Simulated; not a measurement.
# Ni4Lu2, r2SCAN: a self-consistent calculation at fixed positions

Program: an electronic-structure code (development build), plane waves with its own PAW datasets. The cell is a known structure type with other elements put in, at an estimated volume. It was generated, and needn't be a real material.

## Input

Lengths are in Å, energies in eV and positions fractional. Keys for the starting density, mixing and convergence are left out.

```yaml
crystal:
  lattice:
    - [0.0, 3.466607, 3.466607]
    - [3.466607, 0.0, 3.466607]
    - [3.466607, 3.466607, 0.0]
  atoms:
    - { symbol: Ni, position: [0.625, 0.625, 0.625] }
    - { symbol: Ni, position: [0.125, 0.625, 0.625] }
    - { symbol: Ni, position: [0.625, 0.625, 0.125] }
    - { symbol: Ni, position: [0.625, 0.125, 0.625] }
    - { symbol: Lu, position: [0.0, 0.0, 0.0] }
    - { symbol: Lu, position: [0.25, 0.25, 0.25] }
kpoints:
  mp_grid: { grid: [5, 5, 5], shift: [0.0, 0.0, 0.0] }
magnetization:
  spin_polarized: false
scf:
  occupations: { method: fermi_dirac }
  lower_state_search: "off"
hamiltonian:
  pseudopotentials: { kind: paw }
  xc: r2scan
basis:
  ecutwfc: 500
```

## Result

- Free energy: -52871.4211 eV per cell, -8811.9035 eV per atom (its zero depends on the PAW datasets)
- Energy extrapolated to zero smearing: -52871.3577 eV per cell
- Valence electrons: 122
- k-points at the start of the run: 10
- Spin: not polarised

Electrons near each atom are the smooth valence density's integral over a sphere (radii in Å: Ni 1.38, Lu 1.40). The spheres may overlap, only waves up to 11 Å⁻¹ are summed, and the values aren't ionic charges.

| Atom | Electrons |
|---|---|
| Ni 1 | 18.06 |
| Ni 2 | 18.06 |
| Ni 3 | 18.06 |
| Ni 4 | 18.06 |
| Lu 5 | 23.01 |
| Lu 6 | 23.01 |

Long-wave Fourier components of the smooth valence density, as its integral over the cell times exp(-iG·r), in electrons:

| h k l | d, Å | Re | Im |
|---|---|---|---|
| 0 0 1 | 4.003 | -1.82 | 1.82 |
| 0 1 0 | 4.003 | -1.82 | 1.82 |
| 1 0 0 | 4.003 | -1.82 | 1.82 |
| 1 1 1 | 4.003 | -1.82 | -1.82 |
| 0 1 -1 | 2.451 | 30.0 | 0.00 |
| 1 0 -1 | 2.451 | 30.0 | 0.00 |
| 1 1 2 | 2.451 | 30.0 | 0.00 |
| 1 2 1 | 2.451 | 30.0 | 0.00 |
| 1 -1 0 | 2.451 | 30.0 | 0.00 |
| 2 1 1 | 2.451 | 30.0 | 0.00 |
| 1 2 2 | 2.090 | 28.5 | -28.5 |
| 2 1 2 | 2.090 | 28.5 | -28.5 |
| 0 1 2 | 2.090 | 28.5 | 28.5 |
| 0 2 1 | 2.090 | 28.5 | 28.5 |

This state isn't known to be the ground state.
